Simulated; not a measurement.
# Cr2Tb, PBE +U with spin-orbit coupling: a self-consistent calculation at fixed positions

Program: an electronic-structure code (development build), plane waves with its own PAW datasets. The cell is a known structure type with other elements put in, at an estimated volume. It was generated, and needn't be a real material.

## Input

Lengths are in Å, energies in eV and positions fractional. Keys for the starting density, mixing and convergence are left out.

```yaml
crystal:
  lattice:
    - [4.098118, 0.0, 0.0]
    - [-2.049059, 3.549074, 0.0]
    - [0.0, 0.0, 3.887048]
  atoms:
    - { symbol: Cr, position: [0.3333, 0.6667, 0.5], spin: 3, spin_axis: [0.81614, -0.57287, -0.0758] }
    - { symbol: Cr, position: [0.6666, 0.3333, 0.5], spin: 3, spin_axis: [0.81614, -0.57287, -0.0758] }
    - { symbol: Tb, position: [0.0, 0.0, 0.0], spin: 6, spin_axis: [0.81614, -0.57287, -0.0758] }
kpoints:
  mp_grid: { grid: [5, 5, 5], shift: [0.0, 0.0, 0.5] }
magnetization:
  noncollinear: true
  spin_orbit: true
scf:
  occupations: { method: fermi_dirac }
hamiltonian:
  pseudopotentials: { kind: paw_fr }
  xc: pbe
  hubbard:
    projectors: all-electron-ortho-atomic
    sites:
      - { species: Cr, l: d, u_eff: 6.2 }
      - { species: Tb, l: f, u_eff: 2.49 }
basis:
  ecutwfc: 420
```

## Result

- Free energy: -16702.7698 eV per cell, -5567.5899 eV per atom (its zero depends on the PAW datasets)
- Energy extrapolated to zero smearing: -16702.7263 eV per cell
- Valence electrons: 47
- k-points at the start of the run: 125
- Spin: spinor wavefunctions
- Total spin moment of the cell: about (-2.5, -4.6, 0.0) μB

Electrons near each atom are the smooth valence density's integral over a sphere (radii in Å: Cr 1.40, Tb 1.40). The spheres may overlap, only waves up to 11 Å⁻¹ are summed, and the values aren't ionic charges. The spin moments are the program's own, under a smooth weight round each atom that overlaps its neighbours', so an atom can show some of a neighbour's spin and they needn't add up to the total.

| Atom | Electrons | Spin moment (x, y, z), μB |
|---|---|---|
| Cr 1 | 13.56 | 0.22, 0.35, -3.51 |
| Cr 2 | 13.56 | 0.20, 0.41, 3.50 |
| Tb 3 | 16.85 | -2.80, -5.05, 0.03 |

Eigenvalues of the Hubbard occupation matrices (spin and orbital together):

- Cr 1 3d: 0.04 0.04 0.04 0.06 0.06 0.94 0.94 0.94 0.94 0.96
- Cr 2 3d: 0.04 0.04 0.04 0.06 0.06 0.94 0.94 0.94 0.94 0.96
- Tb 3 4f: 0.01 0.01 0.01 0.01 0.01 0.04 0.99 1.00 1.00 1.00 1.00 1.00 1.00 1.00

Long-wave Fourier components of the smooth valence density, as its integral over the cell times exp(-iG·r), in electrons:

| h k l | d, Å | Re | Im |
|---|---|---|---|
| 0 0 1 | 3.887 | -8.10 | 0.00 |
| 1 0 0 | 3.549 | 2.52 | 0.00 |
| 1 -1 0 | 3.549 | 2.52 | 0.00 |
| 0 1 0 | 3.549 | 2.52 | 0.00 |
| 1 0 1 | 2.621 | 18.8 | 0.00 |
| 1 0 -1 | 2.621 | 18.8 | 0.00 |
| 1 -1 1 | 2.621 | 18.8 | 0.00 |
| 1 -1 -1 | 2.621 | 18.8 | 0.00 |
| 0 1 1 | 2.621 | 18.8 | 0.00 |
| 0 1 -1 | 2.621 | 18.8 | 0.00 |
| 2 -1 0 | 2.049 | 21.6 | 0.01 |
| 1 1 0 | 2.049 | 21.6 | 0.00 |
| 1 -2 0 | 2.049 | 21.6 | 0.00 |
| 0 0 2 | 1.944 | 20.4 | 0.00 |

This state isn't known to be the ground state. An open f shell has many self-consistent states, and a run often ends in a higher one.
